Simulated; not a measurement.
# Dy2Pb2, LDA: a self-consistent calculation at fixed positions

Program: an electronic-structure code (development build), plane waves with its own PAW datasets. The cell is a known structure type with other elements put in, at an estimated volume. It was generated, and needn't be a real material.

## Input

Lengths are in Å, energies in eV and positions fractional. Keys for the starting density, mixing and convergence are left out.

```yaml
crystal:
  lattice:
    - [3.290024, 0.0, 0.0]
    - [0.0, 3.290024, 0.0]
    - [0.0, 0.0, 10.14424]
  atoms:
    - { symbol: Dy, position: [0.0, 0.5, 0.608] }
    - { symbol: Dy, position: [0.5, 0.0, 0.392] }
    - { symbol: Pb, position: [0.0, 0.5, 0.13] }
    - { symbol: Pb, position: [0.5, 0.0, 0.87] }
kpoints:
  mp_grid: { grid: [6, 6, 2], shift: [0.5, 0.5, 0.5] }
magnetization:
  spin_polarized: false
scf:
  occupations: { method: cold, width: 0.0814 }
  lower_state_search: "off"
hamiltonian:
  pseudopotentials: { kind: paw }
  xc: lda
basis:
  ecutwfc: 420
```

## Result

- Free energy: -43979.0749 eV per cell, -10994.7687 eV per atom (its zero depends on the PAW datasets)
- Energy extrapolated to zero smearing: -43979.0808 eV per cell
- Valence electrons: 68
- k-points at the start of the run: 6
- Spin: not polarised

Electrons near each atom are the smooth valence density's integral over a sphere (radii in Å: Dy 1.40, Pb 1.40). The spheres may overlap, only waves up to 11 Å⁻¹ are summed, and the values aren't ionic charges.

| Atom | Electrons |
|---|---|
| Dy 1 | 18.08 |
| Dy 2 | 18.08 |
| Pb 3 | 12.04 |
| Pb 4 | 12.04 |

Long-wave Fourier components of the smooth valence density, as its integral over the cell times exp(-iG·r), in electrons:

| h k l | d, Å | Re | Im |
|---|---|---|---|
| 0 0 1 | 10.144 | -11.6 | 0.00 |
| 0 0 2 | 5.072 | 5.76 | 0.00 |
| 0 0 3 | 3.381 | -0.69 | 0.00 |
| 0 1 1 | 3.130 | 0.00 | -4.95 |
| 0 1 -1 | 3.130 | 0.00 | 4.95 |
| 1 0 1 | 3.130 | 0.00 | 4.95 |
| 1 0 -1 | 3.130 | 0.00 | -4.95 |
| 0 1 2 | 2.760 | 0.00 | 36.8 |
| 0 1 -2 | 2.760 | 0.00 | -36.8 |
| 1 0 2 | 2.760 | 0.00 | -36.8 |
| 1 0 -2 | 2.760 | 0.00 | 36.8 |
| 0 0 4 | 2.536 | -32.3 | 0.00 |
| 0 1 3 | 2.358 | 0.00 | -11.5 |
| 0 1 -3 | 2.358 | 0.00 | 11.5 |

This state isn't known to be the ground state.
